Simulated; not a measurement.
# S2K3LaO8, r2SCAN: a self-consistent calculation at fixed positions

Program: an electronic-structure code (development build), plane waves with its own PAW datasets. The cell is a known structure type with other elements put in, at an estimated volume. It was generated, and needn't be a real material.

## Input

Lengths are in Å, energies in eV and positions fractional. Keys for the starting density, mixing and convergence are left out.

```yaml
crystal:
  lattice:
    - [5.933722, 0.0, 0.0]
    - [-2.966861, 5.138758, 0.0]
    - [0.0, 0.0, 7.587448]
  atoms:
    - { symbol: S, position: [0.3333, 0.6667, 0.27241] }
    - { symbol: S, position: [0.6667, 0.3333, 0.72759] }
    - { symbol: K, position: [0.3333, 0.6667, 0.824] }
    - { symbol: K, position: [0.6667, 0.3333, 0.176] }
    - { symbol: K, position: [0.0, 0.0, 0.5] }
    - { symbol: La, position: [0.0, 0.0, 0.0] }
    - { symbol: O, position: [0.3333, 0.6667, 0.4852] }
    - { symbol: O, position: [0.6667, 0.3333, 0.5148] }
    - { symbol: O, position: [0.1842, 0.3685, 0.1965] }
    - { symbol: O, position: [0.6315, 0.8157, 0.1965] }
    - { symbol: O, position: [0.1843, 0.8158, 0.1965] }
    - { symbol: O, position: [0.3685, 0.1842, 0.8035] }
    - { symbol: O, position: [0.8157, 0.6315, 0.8035] }
    - { symbol: O, position: [0.8158, 0.1843, 0.8035] }
kpoints:
  mp_grid: { grid: [4, 4, 3], shift: [0.0, 0.0, 0.0] }
magnetization:
  spin_polarized: false
scf:
  occupations: { method: fermi_dirac }
  lower_state_search: "off"
hamiltonian:
  pseudopotentials: { kind: paw }
  xc: r2scan
basis:
  ecutwfc: 500
```

## Result

- Free energy: -17254.6788 eV per cell, -1232.4771 eV per atom (its zero depends on the PAW datasets)
- Energy extrapolated to zero smearing: -17254.5868 eV per cell
- Valence electrons: 98
- k-points at the start of the run: 17
- Spin: not polarised

Electrons near each atom are the smooth valence density's integral over a sphere (radii in Å: S 1.32, K 1.40, La 1.40, O 0.95). The spheres may overlap, only waves up to 11 Å⁻¹ are summed, and the values aren't ionic charges.

| Atom | Electrons |
|---|---|
| S 1 | 7.68 |
| S 2 | 7.68 |
| K 3 | 7.84 |
| K 4 | 7.84 |
| K 5 | 7.81 |
| La 6 | 8.31 |
| O 7 | 5.73 |
| O 8 | 5.73 |
| O 9 | 5.79 |
| O 10 | 5.79 |
| O 11 | 5.79 |
| O 12 | 5.79 |
| O 13 | 5.79 |
| O 14 | 5.79 |

Long-wave Fourier components of the smooth valence density, as its integral over the cell times exp(-iG·r), in electrons:

| h k l | d, Å | Re | Im |
|---|---|---|---|
| 0 0 1 | 7.587 | 6.57 | 0.00 |
| 0 1 0 | 5.139 | -0.87 | 0.00 |
| 1 0 0 | 5.139 | -0.87 | 0.00 |
| 1 -1 0 | 5.139 | -0.89 | 0.00 |
| 0 1 1 | 4.255 | 11.1 | 0.00 |
| 0 1 -1 | 4.255 | -4.69 | 0.00 |
| 1 0 1 | 4.255 | -4.69 | 0.00 |
| 1 0 -1 | 4.255 | 11.1 | 0.00 |
| 1 -1 1 | 4.255 | 11.1 | 0.00 |
| 1 -1 -1 | 4.255 | -4.69 | 0.00 |
| 0 0 2 | 3.794 | -15.4 | 0.00 |
| 0 1 2 | 3.052 | 5.69 | 0.00 |
| 0 1 -2 | 3.052 | 12.5 | 0.00 |
| 1 0 2 | 3.052 | 12.5 | 0.00 |

This state isn't known to be the ground state.
